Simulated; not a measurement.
# PdI2Cs2Br4, PBE: a self-consistent calculation at fixed positions

Program: an electronic-structure code (development build), plane waves with its own PAW datasets. The cell is strained, with displaced atoms. It was generated, and needn't be a real material.

## Input

Lengths are in Å, energies in eV and positions fractional. Keys for the starting density, mixing and convergence are left out.

```yaml
crystal:
  lattice:
    - [-4.286559, 4.252351, 4.651147]
    - [4.183077, -4.275794, 4.576357]
    - [4.314059, 4.303295, -4.673054]
  atoms:
    - { symbol: Pd, position: [0.966458, 0.905837, 0.956274] }
    - { symbol: I, position: [0.315197, 0.347199, 0.992862] }
    - { symbol: I, position: [0.62082, 0.652382, 0.990595] }
    - { symbol: Cs, position: [0.764829, 0.298741, 0.537599] }
    - { symbol: Cs, position: [0.231896, 0.712249, 0.476825] }
    - { symbol: Br, position: [0.165674, 0.193856, 0.370611] }
    - { symbol: Br, position: [0.20782, 0.799604, 0.009278] }
    - { symbol: Br, position: [0.81548, 0.755697, 0.582201] }
    - { symbol: Br, position: [0.808775, 0.185674, 0.983732] }
kpoints:
  mp_grid: { grid: [3, 3, 3], shift: [0.0, 0.0, 0.0] }
magnetization:
  spin_polarized: false
scf:
  occupations: { method: fermi_dirac }
  lower_state_search: "off"
hamiltonian:
  pseudopotentials: { kind: paw }
  xc: pbe
basis:
  ecutwfc: 420
```

## Result

- Free energy: -44479.9898 eV per cell, -4942.2211 eV per atom (its zero depends on the PAW datasets)
- Energy extrapolated to zero smearing: -44479.9863 eV per cell
- Valence electrons: 98
- k-points at the start of the run: 14
- Spin: not polarised

Electrons near each atom are the smooth valence density's integral over a sphere (radii in Å: Pd 1.40, I 1.40, Cs 1.40, Br 1.40). The spheres may overlap, only waves up to 11 Å⁻¹ are summed, and the values aren't ionic charges.

| Atom | Electrons |
|---|---|
| Pd 1 | 17.57 |
| I 2 | 15.01 |
| I 3 | 15.01 |
| Cs 4 | 6.69 |
| Cs 5 | 6.68 |
| Br 6 | 6.06 |
| Br 7 | 6.36 |
| Br 8 | 6.22 |
| Br 9 | 6.04 |

Long-wave Fourier components of the smooth valence density, as its integral over the cell times exp(-iG·r), in electrons:

| h k l | d, Å | Re | Im |
|---|---|---|---|
| 1 0 -1 | 6.321 | 7.25 | -3.94 |
| 0 1 -1 | 6.289 | 7.91 | 5.96 |
| 1 0 0 | 6.258 | 9.26 | 0.11 |
| 0 1 0 | 6.180 | -1.04 | 9.42 |
| 0 0 1 | 6.048 | 34.2 | 5.37 |
| 1 -1 0 | 6.009 | 32.6 | -0.90 |
| 1 1 -1 | 4.613 | 12.2 | 6.26 |
| 1 -1 1 | 4.278 | 35.9 | 5.15 |
| 1 -1 -1 | 4.248 | 30.9 | -1.15 |
| 1 1 -2 | 3.703 | 14.5 | 3.15 |
| 2 0 -1 | 3.681 | 15.3 | 0.16 |
| 0 2 -1 | 3.637 | 8.75 | 11.4 |
| 1 1 0 | 3.634 | 10.7 | 6.36 |
| 0 1 -2 | 3.556 | -4.30 | 2.85 |

This state isn't known to be the ground state.
